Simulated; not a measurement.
# TiNaF2, LDA +U: a self-consistent calculation at fixed positions

Program: an electronic-structure code (development build), plane waves with its own PAW datasets. The cell is a known structure type with other elements put in, then strained and with its atoms displaced. It was generated, and needn't be a real material.

## Input

Lengths are in Å, energies in eV and positions fractional. Keys for the starting density, mixing and convergence are left out.

```yaml
crystal:
  lattice:
    - [1.552988, 2.637066, -0.001069]
    - [-1.558423, 2.640204, 0.006946]
    - [-1.572461, 0.887821, 6.19572]
  atoms:
    - { symbol: Ti, position: [0.001799, 0.997599, 0.003032], spin: -3.0 }
    - { symbol: Na, position: [0.478279, 0.987283, 0.516472] }
    - { symbol: F, position: [0.23116, 0.457423, 0.812152] }
    - { symbol: F, position: [0.729578, 0.572444, 0.183785] }
kpoints:
  mp_grid: { grid: [7, 7, 3], shift: [0.0, 0.0, 0.5] }
magnetization:
  spin_polarized: true
scf:
  occupations: { method: fermi_dirac }
  lower_state_search: "off"
hamiltonian:
  pseudopotentials: { kind: paw }
  xc: lda
  hubbard:
    projectors: all-electron-ortho-atomic
    sites: [{ species: Ti, l: d, u_eff: 5.01 }]
basis:
  ecutwfc: 420
```

## Result

- Free energy: -5503.7880 eV per cell, -1375.9470 eV per atom (its zero depends on the PAW datasets)
- Valence electrons: 35
- Spin: collinear
- Total spin moment of the cell: about -2.3 μB

Electrons near each atom are the smooth valence density's integral over a sphere (radii in Å: Ti 1.40, Na 1.40, F 0.96). The spheres may overlap, only waves up to 11 Å⁻¹ are summed, and the values aren't ionic charges. The spin moments are the program's own, from other spheres that don't overlap.

| Atom | Electrons | Spin moment, μB |
|---|---|---|
| Ti 1 | 11.33 | -1.42 |
| Na 2 | 8.38 | 0.00 |
| F 3 | 6.75 | -0.03 |
| F 4 | 6.76 | -0.03 |

Eigenvalues of the Hubbard occupation matrices (spin up; spin down):

- Ti 1 3d: 0.03 0.04 0.04 0.08 0.10; 0.09 0.12 0.29 0.99 0.99

Long-wave Fourier components of the smooth valence density, as its integral over the cell times exp(-iG·r), in electrons:

| h k l | d, Å | Re | Im |
|---|---|---|---|
| 0 0 1 | 6.191 | 7.43 | 0.70 |
| 0 0 2 | 3.095 | 6.53 | -1.87 |
| 0 1 1 | 2.657 | -0.03 | 0.16 |
| 1 0 0 | 2.649 | 0.49 | -0.93 |
| 1 1 0 | 2.612 | -2.94 | -1.42 |
| 1 0 -1 | 2.575 | 3.44 | 0.51 |
| 0 1 0 | 2.573 | 3.46 | 1.47 |
| 1 1 1 | 2.540 | 2.73 | 0.17 |
| 0 1 2 | 2.328 | 19.9 | -1.44 |
| 1 0 1 | 2.316 | 20.2 | 1.16 |
| 1 1 -1 | 2.292 | 18.0 | 2.07 |
| 1 0 -2 | 2.176 | -6.01 | -2.37 |
| 0 1 -1 | 2.169 | -5.95 | -0.19 |
| 1 1 2 | 2.153 | -3.89 | -0.45 |

This state isn't known to be the ground state.
